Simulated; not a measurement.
# P, r2SCAN: a self-consistent calculation at fixed positions

Program: an electronic-structure code (development build), plane waves with its own PAW datasets. The system is an isolated atom, molecule or cluster in a periodic box.

## Input

Lengths are in Å, energies in eV and positions fractional. Keys for the starting density, mixing and convergence are left out.

```yaml
crystal:
  lattice:
    - [8.011724, 0.0, 0.0]
    - [0.0, 8.092222, 0.0]
    - [0.0, 0.0, 7.950442]
  atoms:
    - { symbol: P, position: [0.5, 0.5, 0.5], spin: 3.0 }
kpoints:
  mp_grid: { grid: [1, 1, 1], shift: [0.0, 0.0, 0.0] }
magnetization:
  spin_polarized: true
scf:
  occupations: { method: fermi_dirac, width: 0.0963 }
hamiltonian:
  pseudopotentials: { kind: paw }
  xc: r2scan
basis:
  ecutwfc: 500
```

## Result

- Free energy: -755.7723 eV per cell, -755.7723 eV per atom (its zero depends on the PAW datasets)
- Energy extrapolated to zero smearing: -755.7723 eV per cell
- Valence electrons: 5
- k-points at the start of the run: 1
- Spin: collinear
- Total spin moment of the cell: about 3.0 μB

Electrons near each atom are the smooth valence density's integral over a sphere (radii in Å: P 1.39). The spheres may overlap, only waves up to 11 Å⁻¹ are summed, and the values aren't ionic charges. The spin moments are the program's own, from other spheres that don't overlap.

| Atom | Electrons | Spin moment, μB |
|---|---|---|
| P 1 | 3.74 | 3.00 |

Long-wave Fourier components of the smooth valence density, as its integral over the cell times exp(-iG·r), in electrons:

| h k l | d, Å | Re | Im |
|---|---|---|---|
| 0 1 0 | 8.092 | -4.29 | 0.00 |
| 1 0 0 | 8.012 | -4.28 | 0.00 |
| 0 0 1 | 7.950 | -4.26 | 0.00 |
| 1 1 0 | 5.693 | 3.67 | 0.00 |
| 1 -1 0 | 5.693 | 3.67 | 0.00 |
| 0 1 1 | 5.671 | 3.66 | 0.00 |
| 0 1 -1 | 5.671 | 3.66 | 0.00 |
| 1 0 1 | 5.643 | 3.65 | 0.00 |
| 1 0 -1 | 5.643 | 3.65 | 0.00 |
| 1 1 1 | 4.629 | -3.14 | 0.00 |
| 1 1 -1 | 4.629 | -3.14 | 0.00 |
| 1 -1 1 | 4.629 | -3.14 | 0.00 |
| 1 -1 -1 | 4.629 | -3.14 | 0.00 |
| 0 2 0 | 4.046 | 2.73 | 0.00 |

This state isn't known to be the ground state.
